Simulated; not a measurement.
# Cu2Yb2Ge2, PBE: a self-consistent calculation at fixed positions

Program: an electronic-structure code (development build), plane waves with its own PAW datasets. The cell matches entry 1535248 of the Crystallography Open Database, at 1.020 times its volume per atom.

## Input

Lengths are in Å, energies in eV and positions fractional. Keys for the starting density, mixing and convergence are left out.

```yaml
crystal:
  lattice:
    - [4.24091456, 0.0, 0.0]
    - [-2.12045728, 3.67273507, 0.0]
    - [0.0, 0.0, 7.08463015]
  atoms:
    - { symbol: Cu, position: [0.3333, 0.6667, 0.7119] }
    - { symbol: Cu, position: [0.6666, 0.3333, 0.2119] }
    - { symbol: Yb, position: [0.0, 0.0, 0.0] }
    - { symbol: Yb, position: [0.0, 0.0, 0.5] }
    - { symbol: Ge, position: [0.3333, 0.6667, 0.2752] }
    - { symbol: Ge, position: [0.6666, 0.3333, 0.7752] }
kpoints:
  mp_grid: { grid: [5, 5, 3], shift: [0.0, 0.0, 0.0] }
magnetization:
  spin_polarized: true
scf:
  occupations: { method: fermi_dirac }
hamiltonian:
  pseudopotentials: { kind: paw }
  xc: pbe
basis:
  ecutwfc: 420
```

## Result

- Free energy: -49433.4638 eV per cell, -8238.9106 eV per atom (its zero depends on the PAW datasets)
- Energy extrapolated to zero smearing: -49433.3077 eV per cell
- Valence electrons: 114
- k-points at the start of the run: 24
- Spin: collinear, with every site's spin moment under 0.01 μB

Electrons near each atom are the smooth valence density's integral over a sphere (radii in Å: Cu 1.40, Yb 1.40, Ge 1.40). The spheres may overlap, only waves up to 11 Å⁻¹ are summed, and the values aren't ionic charges.

| Atom | Electrons |
|---|---|
| Cu 1 | 18.78 |
| Cu 2 | 18.78 |
| Yb 3 | 22.09 |
| Yb 4 | 22.09 |
| Ge 5 | 13.22 |
| Ge 6 | 13.22 |

Long-wave Fourier components of the smooth valence density, as its integral over the cell times exp(-iG·r), in electrons:

| h k l | d, Å | Re | Im |
|---|---|---|---|
| 1 0 0 | 3.673 | 9.91 | -0.01 |
| 1 -1 0 | 3.673 | 9.91 | -0.01 |
| 0 1 0 | 3.673 | 9.92 | 0.00 |
| 0 0 2 | 3.542 | -11.9 | -7.75 |
| 1 0 1 | 3.261 | 8.02 | 9.02 |
| 1 0 -1 | 3.261 | -8.03 | 9.01 |
| 1 -1 1 | 3.261 | -8.02 | -9.02 |
| 1 -1 -1 | 3.261 | 8.03 | -9.01 |
| 0 1 1 | 3.261 | -8.03 | -9.01 |
| 0 1 -1 | 3.261 | 8.03 | -9.01 |
| 1 0 2 | 2.550 | 49.6 | 3.43 |
| 1 0 -2 | 2.550 | 49.6 | -3.42 |
| 1 -1 2 | 2.550 | 49.6 | 3.43 |
| 1 -1 -2 | 2.550 | 49.6 | -3.42 |

This state isn't known to be the ground state.
